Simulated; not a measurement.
# N2CLi2, BLYP: a self-consistent calculation at fixed positions

Program: an electronic-structure code (development build), plane waves with its own PAW datasets. The cell is strained, with displaced atoms. It was generated, and needn't be a real material.

## Input

Lengths are in Å, energies in eV and positions fractional. Keys for the starting density, mixing and convergence are left out.

```yaml
crystal:
  lattice:
    - [0.006994, 3.813947, -0.02551]
    - [3.615921, 0.006994, -0.031761]
    - [1.848792, 1.940456, -4.376121]
  atoms:
    - { symbol: "N", position: [0.152035, 0.150022, 0.716881] }
    - { symbol: "N", position: [0.830947, 0.838445, 0.293058] }
    - { symbol: C, position: [0.982591, 0.008303, 0.010451] }
    - { symbol: Li, position: [0.7543, 0.215271, 0.490798] }
    - { symbol: Li, position: [0.244339, 0.762122, 0.494202] }
kpoints:
  mp_grid: { grid: [5, 5, 4], shift: [0.5, 0.0, 0.0] }
magnetization:
  spin_polarized: false
scf:
  occupations: { method: fermi_dirac }
  lower_state_search: "off"
hamiltonian:
  pseudopotentials: { kind: paw }
  xc: blyp
basis:
  ecutwfc: 420
```

## Result

- Free energy: -1436.3922 eV per cell, -287.2784 eV per atom (its zero depends on the PAW datasets)
- Energy extrapolated to zero smearing: -1436.3922 eV per cell
- Valence electrons: 20
- k-points at the start of the run: 51
- Spin: not polarised

Electrons near each atom are the smooth valence density's integral over a sphere (radii in Å: N 1.02, C 1.06, Li 1.40). The spheres may overlap, only waves up to 11 Å⁻¹ are summed, and the values aren't ionic charges.

| Atom | Electrons |
|---|---|
| N 1 | 5.26 |
| N 2 | 5.38 |
| C 3 | 5.07 |
| Li 4 | 3.33 |
| Li 5 | 3.29 |

Long-wave Fourier components of the smooth valence density, as the integral over the cell of the density times exp(-iG·r), in electrons:

| h k l | d, Å | Re | Im |
|---|---|---|---|
| 0 0 1 | 4.347 | -3.74 | -0.29 |
| 1 0 1 | 3.510 | 7.88 | 0.22 |
| 1 0 0 | 3.475 | 6.71 | 0.50 |
| 0 1 1 | 3.359 | 6.90 | -0.34 |
| 0 1 0 | 3.318 | 7.14 | 0.09 |
| 1 1 1 | 2.628 | 4.45 | -0.08 |
| 1 -1 0 | 2.619 | 4.50 | 0.63 |
| 1 0 2 | 2.322 | -3.13 | -0.02 |
| 1 0 -1 | 2.292 | -3.70 | -0.14 |
| 0 1 2 | 2.280 | -2.63 | -0.06 |
| 1 1 2 | 2.271 | 4.25 | 0.40 |
| 1 -1 -1 | 2.247 | 3.15 | -0.09 |
| 0 1 -1 | 2.242 | -3.82 | -0.27 |
| 1 -1 1 | 2.240 | 3.54 | 0.04 |

This state isn't known to be the ground state.
